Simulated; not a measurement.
# EuRhAl3Sn2, PBE: a self-consistent calculation at fixed positions

Program: an electronic-structure code (development build), plane waves with its own PAW datasets. The cell is a crystal's, with a point defect. It was generated, and needn't be a real material.

## Input

Lengths are in Å, energies in eV and positions fractional. Keys for the starting density, mixing and convergence are left out.

```yaml
crystal:
  lattice:
    - [4.393451, 0.014482, 0.05086]
    - [0.014482, 4.285755, 0.046256]
    - [0.100952, 0.091815, 8.799273]
  atoms:
    - { symbol: Eu, position: [0.933596, 0.987247, 0.490442] }
    - { symbol: Rh, position: [0.000584, 0.935029, 0.023005] }
    - { symbol: Al, position: [0.990601, 0.491189, 0.140998] }
    - { symbol: Al, position: [0.47736, 0.022382, 0.1607] }
    - { symbol: Al, position: [0.491886, 0.029523, 0.837252] }
    - { symbol: Sn, position: [0.491866, 0.536065, 0.357751] }
    - { symbol: Sn, position: [0.52377, 0.452611, 0.638051] }
kpoints:
  mp_grid: { grid: [4, 4, 2], shift: [0.0, 0.5, 0.5] }
magnetization:
  spin_polarized: false
scf:
  occupations: { method: fermi_dirac }
  lower_state_search: "off"
hamiltonian:
  pseudopotentials: { kind: paw }
  xc: pbe
basis:
  ecutwfc: 420
```

## Result

- Free energy: -28824.2086 eV per cell, -4117.7441 eV per atom (its zero depends on the PAW datasets)
- Energy extrapolated to zero smearing: -28823.7535 eV per cell
- Valence electrons: 71
- k-points at the start of the run: 16
- Spin: not polarised

Electrons near each atom are the smooth valence density's integral over a sphere (radii in Å: Eu 1.40, Rh 1.40, Al 1.40, Sn 1.40). The spheres may overlap, only waves up to 11 Å⁻¹ are summed, and the values aren't ionic charges.

| Atom | Electrons |
|---|---|
| Eu 1 | 14.79 |
| Rh 2 | 16.44 |
| Al 3 | 2.40 |
| Al 4 | 2.15 |
| Al 5 | 1.93 |
| Sn 6 | 12.59 |
| Sn 7 | 12.54 |

Long-wave Fourier components of the smooth valence density, as its integral over the cell times exp(-iG·r), in electrons:

| h k l | d, Å | Re | Im |
|---|---|---|---|
| 0 0 1 | 8.796 | -12.0 | -5.35 |
| 0 0 2 | 4.398 | 20.0 | -3.91 |
| 1 0 0 | 4.393 | 2.77 | 5.93 |
| 0 1 0 | 4.285 | 5.74 | 5.18 |
| 1 0 1 | 3.966 | 13.0 | -8.80 |
| 1 0 -1 | 3.894 | 15.5 | -2.45 |
| 0 1 1 | 3.885 | 17.4 | 3.03 |
| 0 1 -1 | 3.821 | 7.75 | 5.78 |
| 1 0 2 | 3.144 | 24.5 | 1.28 |
| 0 1 2 | 3.102 | 19.0 | 3.70 |
| 1 1 0 | 3.077 | 33.5 | 8.79 |
| 1 0 -2 | 3.073 | 21.7 | 6.45 |
| 1 -1 0 | 3.058 | 33.0 | -2.73 |
| 0 1 -2 | 3.037 | 24.8 | 6.42 |

This state isn't known to be the ground state.
